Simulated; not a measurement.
# Hg3Sr3O6, r2SCAN: a self-consistent calculation at fixed positions

Program: an electronic-structure code (development build), plane waves with its own PAW datasets. The cell is strained, with displaced atoms. It was generated, and needn't be a real material. It carries a charge of +2 e.

## Input

Lengths are in Å, energies in eV and positions fractional. Keys for the starting density, mixing and convergence are left out.

```yaml
crystal:
  lattice:
    - [3.833828, 0.003137, -0.023357]
    - [-1.914197, 3.366161, 0.010812]
    - [-0.115716, -0.004958, 19.195882]
  atoms:
    - { symbol: Hg, position: [0.396769, 0.993823, 0.681311] }
    - { symbol: Hg, position: [0.007738, 0.448794, 0.319313] }
    - { symbol: Hg, position: [0.522353, 0.611827, 0.002744] }
    - { symbol: Sr, position: [0.362434, 0.007911, 0.161491] }
    - { symbol: Sr, position: [0.070411, 0.388804, 0.843058] }
    - { symbol: Sr, position: [0.65446, 0.667357, 0.506652] }
    - { symbol: O, position: [0.679435, 0.621626, 0.095295] }
    - { symbol: O, position: [0.39718, 0.036889, 0.773752] }
    - { symbol: O, position: [0.032744, 0.399823, 0.437007] }
    - { symbol: O, position: [0.634588, 0.687295, 0.894936] }
    - { symbol: O, position: [0.978925, 0.411572, 0.231508] }
    - { symbol: O, position: [0.385131, 0.966016, 0.579821] }
kpoints:
  mp_grid: { grid: [5, 5, 1], shift: [0.0, 0.0, 0.5] }
magnetization:
  spin_polarized: false
scf:
  occupations: { method: fermi_dirac }
  lower_state_search: "off"
hamiltonian:
  pseudopotentials: { kind: paw }
  xc: r2scan
total_charge: 2
basis:
  ecutwfc: 500
```

## Result

- Free energy: -55575.0824 eV per cell, -4631.2569 eV per atom (its zero depends on the PAW datasets)
- Energy extrapolated to zero smearing: -55574.8894 eV per cell
- Valence electrons: 124
- k-points at the start of the run: 13
- Spin: not polarised

Electrons near each atom are the smooth valence density's integral over a sphere (radii in Å: Hg 1.40, Sr 1.40, O 0.95). The spheres may overlap, only waves up to 11 Å⁻¹ are summed, and the values aren't ionic charges.

| Atom | Electrons |
|---|---|
| Hg 1 | 19.09 |
| Hg 2 | 19.11 |
| Hg 3 | 18.77 |
| Sr 4 | 8.02 |
| Sr 5 | 8.14 |
| Sr 6 | 8.00 |
| O 7 | 5.67 |
| O 8 | 5.71 |
| O 9 | 5.45 |
| O 10 | 5.59 |
| O 11 | 5.88 |
| O 12 | 5.58 |

Long-wave Fourier components of the smooth valence density, as the integral over the cell of the density times exp(-iG·r), in electrons:

| h k l | d, Å | Re | Im |
|---|---|---|---|
| 0 0 1 | 19.195 | 4.42 | 0.79 |
| 0 0 2 | 9.597 | -4.51 | -1.22 |
| 0 0 3 | 6.398 | 17.3 | 0.84 |
| 0 0 4 | 4.799 | 6.78 | -2.94 |
| 0 0 5 | 3.839 | -9.71 | -3.85 |
| 0 1 0 | 3.368 | -15.0 | 8.26 |
| 1 0 0 | 3.334 | -15.5 | -7.20 |
| 1 -1 0 | 3.329 | -18.1 | 4.74 |
| 0 1 -1 | 3.317 | -6.39 | -18.0 |
| 0 1 1 | 3.317 | -17.6 | 40.3 |
| 1 0 -1 | 3.291 | -25.9 | 35.2 |
| 1 -1 -1 | 3.286 | 15.8 | 3.53 |
| 1 0 1 | 3.279 | -6.13 | -19.9 |
| 1 -1 1 | 3.275 | 35.9 | 9.57 |

This state isn't known to be the ground state.
